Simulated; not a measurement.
# Cd2Yb4Se8, r2SCAN: a self-consistent calculation at fixed positions

Program: an electronic-structure code (development build), plane waves with its own PAW datasets. The cell is disordered. It was generated, and needn't be a real material.

## Input

Lengths are in Å, energies in eV and positions fractional. Keys for the starting density, mixing and convergence are left out.

```yaml
crystal:
  lattice:
    - [6.699037, 2.19043, 0.609963]
    - [-0.376727, 9.288351, -1.449819]
    - [0.034965, -0.428652, 6.27478]
  atoms:
    - { symbol: Cd, position: [0.465963, 0.193916, 0.00837] }
    - { symbol: Cd, position: [0.77698, 0.774665, 0.84023] }
    - { symbol: Yb, position: [0.650209, 0.507196, 0.48823] }
    - { symbol: Yb, position: [0.931788, 0.182524, 0.073194] }
    - { symbol: Yb, position: [0.428107, 0.549255, 0.016204] }
    - { symbol: Yb, position: [0.949899, 0.715269, 0.300167] }
    - { symbol: Se, position: [0.899756, 0.210581, 0.586927] }
    - { symbol: Se, position: [0.330687, 0.803809, 0.462853] }
    - { symbol: Se, position: [0.159841, 0.82376, 0.869679] }
    - { symbol: Se, position: [0.675341, 0.017735, 0.589142] }
    - { symbol: Se, position: [0.290101, 0.156739, 0.60399] }
    - { symbol: Se, position: [0.233808, 0.412601, 0.4501] }
    - { symbol: Se, position: [0.060827, 0.430344, 0.864106] }
    - { symbol: Se, position: [0.324076, 0.982255, 0.183925] }
kpoints:
  mp_grid: { grid: [3, 2, 3], shift: [0.0, 0.5, 0.0] }
magnetization:
  spin_polarized: false
scf:
  occupations: { method: fermi_dirac }
  lower_state_search: standard
hamiltonian:
  pseudopotentials: { kind: paw }
  xc: r2scan
basis:
  ecutwfc: 500
```

## Result

- Free energy: -115590.1998 eV per cell, -8256.4428 eV per atom (its zero depends on the PAW datasets)
- Energy extrapolated to zero smearing: -115589.9727 eV per cell
- Valence electrons: 264
- k-points at the start of the run: 9
- Spin: not polarised

Electrons near each atom are the smooth valence density's integral over a sphere (radii in Å: Cd 1.40, Yb 1.40, Se 1.40). The spheres may overlap, only waves up to 11 Å⁻¹ are summed, and the values aren't ionic charges.

| Atom | Electrons |
|---|---|
| Cd 1 | 18.65 |
| Cd 2 | 18.65 |
| Yb 3 | 21.96 |
| Yb 4 | 21.91 |
| Yb 5 | 21.95 |
| Yb 6 | 21.92 |
| Se 7 | 14.95 |
| Se 8 | 14.92 |
| Se 9 | 14.93 |
| Se 10 | 14.92 |
| Se 11 | 14.89 |
| Se 12 | 14.87 |
| Se 13 | 14.93 |
| Se 14 | 14.91 |

Long-wave Fourier components of the smooth valence density, as the integral over the cell of the density times exp(-iG·r), in electrons:

| h k l | d, Å | Re | Im |
|---|---|---|---|
| 0 1 0 | 8.815 | -2.88 | -3.50 |
| 1 0 0 | 6.780 | 4.24 | -12.9 |
| 1 1 0 | 6.282 | -0.29 | -2.18 |
| 0 0 1 | 6.078 | 1.41 | 4.94 |
| 0 1 -1 | 5.709 | -3.73 | -8.34 |
| 1 0 1 | 4.861 | -9.07 | -10.7 |
| 1 -1 0 | 4.772 | 8.63 | -3.34 |
| 0 1 1 | 4.509 | 12.8 | 1.27 |
| 1 1 -1 | 4.487 | 14.9 | 27.2 |
| 0 2 0 | 4.407 | -18.0 | -19.3 |
| 1 2 0 | 4.277 | -28.1 | 1.10 |
| 1 1 1 | 4.258 | 5.63 | 1.03 |
| 1 -1 1 | 4.255 | -16.4 | 9.11 |
| 1 0 -1 | 4.251 | 15.9 | -13.5 |

This state isn't known to be the ground state.
